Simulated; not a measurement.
# Hg2Cs2Ca2Se6, PBE: a self-consistent calculation at fixed positions

Program: an electronic-structure code (development build), plane waves with its own PAW datasets. The cell is a known structure type with other elements put in, then strained and with its atoms displaced. It was generated, and needn't be a real material.

## Input

Lengths are in Å, energies in eV and positions fractional. Keys for the starting density, mixing and convergence are left out.

```yaml
crystal:
  lattice:
    - [4.259188, -0.001655, -0.021798]
    - [2.132699, -7.691668, -0.067133]
    - [0.05677, -0.078087, -10.984134]
  atoms:
    - { symbol: Hg, position: [0.451839, 0.095581, 0.753592] }
    - { symbol: Hg, position: [0.53658, 0.904158, 0.249548] }
    - { symbol: Cs, position: [0.75234, 0.513266, 0.75154] }
    - { symbol: Cs, position: [0.253841, 0.485708, 0.246773] }
    - { symbol: Ca, position: [0.98703, 0.007304, 0.998502] }
    - { symbol: Ca, position: [0.006523, 0.99656, 0.500478] }
    - { symbol: Se, position: [0.387052, 0.245909, 0.956006] }
    - { symbol: Se, position: [0.619693, 0.755897, 0.461405] }
    - { symbol: Se, position: [0.6124, 0.754481, 0.044906] }
    - { symbol: Se, position: [0.382119, 0.234533, 0.536992] }
    - { symbol: Se, position: [0.047271, 0.88943, 0.757055] }
    - { symbol: Se, position: [0.938417, 0.123177, 0.249838] }
kpoints:
  mp_grid: { grid: [5, 3, 2], shift: [0.5, 0.5, 0.0] }
magnetization:
  spin_polarized: false
scf:
  occupations: { method: fermi_dirac }
  lower_state_search: "off"
hamiltonian:
  pseudopotentials: { kind: paw }
  xc: pbe
basis:
  ecutwfc: 420
```

## Result

- Free energy: -75427.8305 eV per cell, -6285.6525 eV per atom (its zero depends on the PAW datasets)
- Energy extrapolated to zero smearing: -75427.6900 eV per cell
- Valence electrons: 174
- k-points at the start of the run: 16
- Spin: not polarised

Electrons near each atom are the smooth valence density's integral over a sphere (radii in Å: Hg 1.40, Cs 1.40, Ca 1.40, Se 1.40). The spheres may overlap, only waves up to 11 Å⁻¹ are summed, and the values aren't ionic charges.

| Atom | Electrons |
|---|---|
| Hg 1 | 18.73 |
| Hg 2 | 18.69 |
| Cs 3 | 6.69 |
| Cs 4 | 6.70 |
| Ca 5 | 8.53 |
| Ca 6 | 8.53 |
| Se 7 | 15.04 |
| Se 8 | 14.99 |
| Se 9 | 14.99 |
| Se 10 | 14.98 |
| Se 11 | 15.06 |
| Se 12 | 15.01 |

Long-wave Fourier components of the smooth valence density, as its integral over the cell times exp(-iG·r), in electrons:

| h k l | d, Å | Re | Im |
|---|---|---|---|
| 0 0 1 | 10.983 | 1.10 | -0.15 |
| 0 1 0 | 7.690 | 58.5 | -1.06 |
| 0 1 1 | 6.343 | 13.8 | 0.65 |
| 0 1 -1 | 6.257 | -14.7 | -1.48 |
| 0 0 2 | 5.491 | -9.40 | 1.99 |
| 0 1 2 | 4.500 | -16.9 | 1.72 |
| 0 1 -2 | 4.439 | -20.2 | -0.75 |
| 1 1 0 | 4.105 | -27.8 | -1.28 |
| 1 0 0 | 4.104 | -29.7 | 0.37 |
| 1 1 1 | 3.863 | -17.9 | 0.70 |
| 1 0 1 | 3.852 | 15.5 | 1.44 |
| 0 2 0 | 3.845 | -14.5 | -1.88 |
| 1 0 -1 | 3.837 | -16.0 | -0.64 |
| 1 1 -1 | 3.828 | 21.3 | 1.58 |

This state isn't known to be the ground state.
